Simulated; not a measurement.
# Si4Pt4Th2, PBE: a self-consistent calculation at fixed positions

Program: an electronic-structure code (development build), plane waves with its own PAW datasets. The cell is strained, with displaced atoms. It was generated, and needn't be a real material.

## Input

Lengths are in Å, energies in eV and positions fractional. Keys for the starting density, mixing and convergence are left out.

```yaml
crystal:
  lattice:
    - [-2.191643, 2.191668, 4.982055]
    - [4.328374, 0.029477, -0.036699]
    - [2.250597, 6.595143, -4.965175]
  atoms:
    - { symbol: Si, position: [0.074088, 0.346262, 0.32192] }
    - { symbol: Si, position: [0.534989, 0.36801, 0.793686] }
    - { symbol: Si, position: [0.419962, 0.652408, 0.207448] }
    - { symbol: Si, position: [0.934867, 0.637564, 0.687666] }
    - { symbol: Pt, position: [0.124893, 0.264503, 0.629629] }
    - { symbol: Pt, position: [0.618265, 0.258136, 0.112718] }
    - { symbol: Pt, position: [0.379343, 0.739763, 0.880825] }
    - { symbol: Pt, position: [0.882418, 0.786292, 0.372717] }
    - { symbol: Th, position: [0.988945, 0.983512, 0.010217] }
    - { symbol: Th, position: [0.501018, 0.996908, 0.49836] }
kpoints:
  mp_grid: { grid: [4, 5, 3], shift: [0.5, 0.5, 0.5] }
magnetization:
  spin_polarized: false
scf:
  occupations: { method: fermi_dirac }
  lower_state_search: "off"
hamiltonian:
  pseudopotentials: { kind: paw }
  xc: pbe
basis:
  ecutwfc: 420
```

## Result

- Free energy: -79112.1026 eV per cell, -7911.2103 eV per atom (its zero depends on the PAW datasets)
- Energy extrapolated to zero smearing: -79112.0202 eV per cell
- Valence electrons: 112
- k-points at the start of the run: 30
- Spin: not polarised

Electrons near each atom are the smooth valence density's integral over a sphere (radii in Å: Si 1.40, Pt 1.40, Th 1.40). The spheres may overlap, only waves up to 11 Å⁻¹ are summed, and the values aren't ionic charges.

| Atom | Electrons |
|---|---|
| Si 1 | 3.86 |
| Si 2 | 3.75 |
| Si 3 | 3.61 |
| Si 4 | 3.57 |
| Pt 5 | 17.23 |
| Pt 6 | 17.06 |
| Pt 7 | 17.10 |
| Pt 8 | 17.21 |
| Th 9 | 8.45 |
| Th 10 | 8.48 |

Long-wave Fourier components of the smooth valence density, as its integral over the cell times exp(-iG·r), in electrons:

| h k l | d, Å | Re | Im |
|---|---|---|---|
| 0 0 1 | 8.021 | 0.85 | -0.01 |
| 1 0 0 | 5.293 | -0.39 | -0.92 |
| 1 0 -1 | 4.959 | -43.5 | 1.83 |
| 1 0 1 | 4.023 | 4.33 | -0.15 |
| 0 0 2 | 4.011 | 7.94 | -0.34 |
| 1 -1 -1 | 3.991 | 6.04 | -0.69 |
| 0 1 0 | 3.942 | 7.37 | 0.50 |
| 0 1 1 | 3.820 | -0.75 | -3.57 |
| 1 -1 0 | 3.803 | 2.74 | 2.87 |
| 1 0 -2 | 3.610 | -2.53 | 2.09 |
| 1 -1 -2 | 3.381 | 0.22 | -3.09 |
| 0 1 -1 | 3.310 | -3.20 | 3.64 |
| 0 1 2 | 3.104 | -31.9 | 2.76 |
| 1 -1 1 | 3.062 | -31.7 | -3.59 |

This state isn't known to be the ground state.
